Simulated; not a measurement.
# Sc4As4, r2SCAN: a self-consistent calculation at fixed positions

Program: an electronic-structure code (development build), plane waves with its own PAW datasets. The cell is disordered. It was generated, and needn't be a real material.

## Input

Lengths are in Å, energies in eV and positions fractional. Keys for the starting density, mixing and convergence are left out.

```yaml
crystal:
  lattice:
    - [6.617727, 0.156429, 0.499935]
    - [1.238546, 5.36143, 0.461789]
    - [0.841466, -0.191164, 5.374366]
  atoms:
    - { symbol: Sc, position: [0.926497, 0.667996, 0.300905] }
    - { symbol: Sc, position: [0.436861, 0.650378, 0.307492] }
    - { symbol: Sc, position: [0.13439, 0.122361, 0.092115] }
    - { symbol: Sc, position: [0.621723, 0.112888, 0.054718] }
    - { symbol: As, position: [0.699522, 0.641391, 0.81102] }
    - { symbol: As, position: [0.190615, 0.323354, 0.588228] }
    - { symbol: As, position: [0.67502, 0.219133, 0.532011] }
    - { symbol: As, position: [0.049586, 0.814005, 0.746865] }
kpoints:
  mp_grid: { grid: [3, 4, 4], shift: [0.0, 0.5, 0.5] }
magnetization:
  spin_polarized: false
scf:
  occupations: { method: gaussian, width: 0.1086 }
  lower_state_search: "off"
hamiltonian:
  pseudopotentials: { kind: paw }
  xc: r2scan
basis:
  ecutwfc: 500
```

## Result

- Free energy: -28023.4437 eV per cell, -3502.9305 eV per atom (its zero depends on the PAW datasets)
- Energy extrapolated to zero smearing: -28023.4223 eV per cell
- Valence electrons: 104
- k-points at the start of the run: 24
- Spin: not polarised

Electrons near each atom are the smooth valence density's integral over a sphere (radii in Å: Sc 1.40, As 1.40). The spheres may overlap, only waves up to 11 Å⁻¹ are summed, and the values aren't ionic charges.

| Atom | Electrons |
|---|---|
| Sc 1 | 9.43 |
| Sc 2 | 9.42 |
| Sc 3 | 9.39 |
| Sc 4 | 9.45 |
| As 5 | 13.98 |
| As 6 | 13.95 |
| As 7 | 13.96 |
| As 8 | 13.97 |

Long-wave Fourier components of the smooth valence density, as the integral over the cell of the density times exp(-iG·r), in electrons:

| h k l | d, Å | Re | Im |
|---|---|---|---|
| 1 0 0 | 6.274 | 6.58 | 8.20 |
| 0 1 0 | 5.341 | -2.76 | 0.65 |
| 0 0 1 | 5.298 | -9.38 | 9.92 |
| 1 1 0 | 4.658 | -2.12 | 8.04 |
| 1 0 1 | 4.558 | -4.93 | 12.2 |
| 1 1 1 | 3.866 | -5.69 | -13.1 |
| 0 1 1 | 3.813 | 8.24 | 8.24 |
| 0 1 -1 | 3.711 | 15.5 | 11.8 |
| 1 0 -1 | 3.678 | 3.13 | -4.59 |
| 1 -1 0 | 3.655 | 9.45 | -10.3 |
| 1 1 -1 | 3.219 | 0.12 | -8.02 |
| 1 -1 1 | 3.170 | 16.2 | 4.11 |
| 2 0 0 | 3.137 | -5.85 | -30.9 |
| 2 1 0 | 3.044 | -14.8 | 9.55 |

This state isn't known to be the ground state.
